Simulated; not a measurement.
# CeIrAl4Si2, PBE +U: a self-consistent calculation at fixed positions

Program: an electronic-structure code (development build), plane waves with its own PAW datasets. The cell is a known structure type with other elements put in, at an estimated volume. It was generated, and needn't be a real material.

## Input

Lengths are in Å, energies in eV and positions fractional. Keys for the starting density, mixing and convergence are left out.

```yaml
crystal:
  lattice:
    - [4.17363494, 0.0, 0.0]
    - [0.0, 4.17363494, 0.0]
    - [0.0, 0.0, 8.22884732]
  atoms:
    - { symbol: Ce, position: [0.0, 0.0, 0.5] }
    - { symbol: Ir, position: [0.0, 0.0, 0.0] }
    - { symbol: Al, position: [0.0, 0.5, 0.167] }
    - { symbol: Al, position: [0.5, 0.0, 0.167] }
    - { symbol: Al, position: [0.0, 0.5, 0.833] }
    - { symbol: Al, position: [0.5, 0.0, 0.833] }
    - { symbol: Si, position: [0.5, 0.5, 0.3578] }
    - { symbol: Si, position: [0.5, 0.5, 0.6422] }
kpoints:
  mp_grid: { grid: [4, 4, 3], shift: [0.5, 0.5, 0.0] }
magnetization:
  spin_polarized: true
scf:
  occupations: { method: fermi_dirac }
hamiltonian:
  pseudopotentials: { kind: paw }
  xc: pbe
  hubbard:
    projectors: all-electron-ortho-atomic
    sites:
      - { species: Ce, l: f, u_eff: 5.37 }
      - { species: Ir, l: d, u_eff: 1.76 }
basis:
  ecutwfc: 420
```

## Result

- Free energy: -21935.4565 eV per cell, -2741.9321 eV per atom (its zero depends on the PAW datasets)
- Energy extrapolated to zero smearing: -21935.4218 eV per cell
- Valence electrons: 49
- k-points at the start of the run: 24 (the crystal's symmetry wasn't imposed)
- Spin: collinear
- Total spin moment of the cell: about 1.0 μB

Electrons near each atom are the smooth valence density's integral over a sphere (radii in Å: Ce 1.40, Ir 1.40, Al 1.40, Si 1.40). The spheres may overlap, only waves up to 11 Å⁻¹ are summed, and the values aren't ionic charges. The spin moments are the program's own, from other spheres that don't overlap.

| Atom | Electrons | Spin moment, μB |
|---|---|---|
| Ce 1 | 9.34 | 0.99 |
| Ir 2 | 16.45 | 0.00 |
| Al 3 | 2.35 | 0.00 |
| Al 4 | 2.35 | 0.00 |
| Al 5 | 2.35 | 0.00 |
| Al 6 | 2.35 | 0.00 |
| Si 7 | 3.55 | -0.01 |
| Si 8 | 3.55 | -0.01 |

Long-wave Fourier components of the smooth valence density, as its integral over the cell times exp(-iG·r), in electrons:

| h k l | d, Å | Re | Im |
|---|---|---|---|
| 0 0 1 | 8.229 | 6.06 | 0.00 |
| 0 1 0 | 4.174 | 15.7 | 0.00 |
| 1 0 0 | 4.174 | 15.7 | 0.00 |
| 0 0 2 | 4.114 | 16.4 | 0.00 |
| 0 1 1 | 3.722 | 8.07 | 0.00 |
| 0 1 -1 | 3.722 | 8.07 | 0.00 |
| 1 0 1 | 3.722 | 8.08 | 0.00 |
| 1 0 -1 | 3.722 | 8.08 | 0.00 |
| 1 1 0 | 2.951 | 14.4 | 0.00 |
| 1 -1 0 | 2.951 | 14.4 | 0.00 |
| 0 1 2 | 2.930 | 14.6 | 0.00 |
| 0 1 -2 | 2.930 | 14.6 | 0.00 |
| 1 0 2 | 2.930 | 14.6 | 0.00 |
| 1 0 -2 | 2.930 | 14.6 | 0.00 |

This state isn't known to be the ground state. An open f shell has many self-consistent states, and a run often ends in a higher one.
